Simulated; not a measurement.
# Ba2Ti2O6, r2SCAN: a self-consistent calculation at fixed positions

Program: an electronic-structure code (development build), plane waves with its own PAW datasets. The cell matches entry 9014774 of the Crystallography Open Database, at 1.033 times its volume per atom.

## Input

Lengths are in Å, energies in eV and positions fractional. Keys for the starting density, mixing and convergence are left out.

```yaml
crystal:
  lattice:
    - [-4.03288002, -2.86496201, 2.87153187]
    - [0.0, 0.0, 5.74306373]
    - [-4.03288002, 2.86496201, 2.87153187]
  atoms:
    - { symbol: Ba, position: [0.0, 0.0, 0.0] }
    - { symbol: Ba, position: [0.5, 0.5, 0.5] }
    - { symbol: Ti, position: [0.25, 0.26, 0.25] }
    - { symbol: Ti, position: [0.75, 0.76, 0.75] }
    - { symbol: O, position: [0.0, 0.49, 0.0] }
    - { symbol: O, position: [0.5, 0.99, 0.5] }
    - { symbol: O, position: [0.497, 0.487, 0.003] }
    - { symbol: O, position: [0.997, 0.987, 0.503] }
    - { symbol: O, position: [0.003, 0.487, 0.497] }
    - { symbol: O, position: [0.503, 0.987, 0.997] }
kpoints:
  mp_grid: { grid: [4, 4, 4], shift: [0.5, 0.0, 0.5] }
magnetization:
  spin_polarized: true
scf:
  occupations: { method: gaussian, width: 0.1083 }
hamiltonian:
  pseudopotentials: { kind: paw }
  xc: r2scan
basis:
  ecutwfc: 500
```

## Result

- Free energy: -20367.5628 eV per cell, -2036.7563 eV per atom (its zero depends on the PAW datasets)
- Energy extrapolated to zero smearing: -20367.5628 eV per cell
- Valence electrons: 80
- k-points at the start of the run: 17
- Spin: collinear, with every site's spin moment under 0.01 μB

Electrons near each atom are the smooth valence density's integral over a sphere (radii in Å: Ba 1.40, Ti 1.40, O 0.95). The spheres may overlap, only waves up to 11 Å⁻¹ are summed, and the values aren't ionic charges.

| Atom | Electrons |
|---|---|
| Ba 1 | 7.41 |
| Ba 2 | 7.41 |
| Ti 3 | 11.55 |
| Ti 4 | 11.55 |
| O 5 | 5.72 |
| O 6 | 5.72 |
| O 7 | 5.72 |
| O 8 | 5.72 |
| O 9 | 5.72 |
| O 10 | 5.72 |

Long-wave Fourier components of the smooth valence density, as its integral over the cell times exp(-iG·r), in electrons:

| h k l | d, Å | Re | Im |
|---|---|---|---|
| 0 1 1 | 4.056 | -17.0 | 0.86 |
| 1 1 0 | 4.056 | -17.0 | 0.86 |
| 1 0 1 | 4.033 | -17.0 | 0.00 |
| 1 2 1 | 2.872 | 11.3 | -3.58 |
| 1 0 -1 | 2.865 | 11.2 | 0.00 |
| 0 1 -1 | 2.860 | 11.1 | -1.79 |
| 1 -1 0 | 2.860 | 11.1 | 1.79 |
| 1 1 2 | 2.860 | 11.1 | -1.79 |
| 2 1 1 | 2.860 | 11.1 | -1.79 |
| 0 2 0 | 2.339 | 14.3 | 4.84 |
| 2 2 2 | 2.339 | 14.3 | 4.84 |
| 0 0 2 | 2.336 | 14.4 | 0.00 |
| 2 0 0 | 2.336 | 14.4 | 0.00 |
| 0 2 2 | 2.028 | 30.0 | 1.63 |

This state isn't known to be the ground state.
